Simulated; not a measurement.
# BaLiHSn, PBEsol: a self-consistent calculation at fixed positions

Program: an electronic-structure code (development build), plane waves with its own PAW datasets. The cell is a known structure type with other elements put in, then strained and with its atoms displaced. It was generated, and needn't be a real material.

## Input

Lengths are in Å, energies in eV and positions fractional. Keys for the starting density, mixing and convergence are left out.

```yaml
crystal:
  lattice:
    - [4.551263, 0.102158, -0.123384]
    - [-2.18716, 3.943393, 0.026511]
    - [-0.143384, -0.047208, 5.391012]
  atoms:
    - { symbol: Ba, position: [0.035153, 0.998346, 0.985405] }
    - { symbol: Li, position: [0.671061, 0.33031, 0.57885] }
    - { symbol: H, position: [0.662097, 0.303282, 0.893862] }
    - { symbol: Sn, position: [0.368515, 0.700541, 0.429587] }
kpoints:
  mp_grid: { grid: [5, 5, 4], shift: [0.0, 0.5, 0.5] }
magnetization:
  spin_polarized: false
scf:
  occupations: { method: fermi_dirac }
  lower_state_search: "off"
hamiltonian:
  pseudopotentials: { kind: paw }
  xc: pbesol
basis:
  ecutwfc: 420
```

## Result

- Free energy: -12032.1311 eV per cell, -3008.0328 eV per atom (its zero depends on the PAW datasets)
- Energy extrapolated to zero smearing: -12032.0728 eV per cell
- Valence electrons: 28
- k-points at the start of the run: 50
- Spin: not polarised

Electrons near each atom are the smooth valence density's integral over a sphere (radii in Å: Ba 1.40, Li 1.40, H 0.66, Sn 1.40). The spheres may overlap, only waves up to 11 Å⁻¹ are summed, and the values aren't ionic charges.

| Atom | Electrons |
|---|---|
| Ba 1 | 7.37 |
| Li 2 | 2.90 |
| H 3 | 0.62 |
| Sn 4 | 12.21 |

Long-wave Fourier components of the smooth valence density, as its integral over the cell times exp(-iG·r), in electrons:

| h k l | d, Å | Re | Im |
|---|---|---|---|
| 0 0 1 | 5.385 | -5.05 | -2.57 |
| 1 0 0 | 4.025 | -3.26 | -5.88 |
| 0 1 0 | 3.991 | 0.79 | 6.85 |
| 1 -1 0 | 3.876 | -1.70 | 4.93 |
| 1 0 -1 | 3.312 | 13.7 | 1.84 |
| 0 1 -1 | 3.231 | 2.03 | -7.39 |
| 1 -1 -1 | 3.203 | 3.57 | -8.03 |
| 0 1 1 | 3.183 | 11.4 | -5.56 |
| 1 0 1 | 3.142 | 5.40 | 5.97 |
| 1 -1 1 | 3.091 | 12.0 | -5.15 |
| 0 0 2 | 2.692 | 8.40 | 5.41 |
| 1 1 0 | 2.341 | 9.80 | -2.95 |
| 1 0 -2 | 2.297 | -5.64 | 0.19 |
| 2 -1 0 | 2.272 | 9.67 | -2.33 |

This state isn't known to be the ground state.
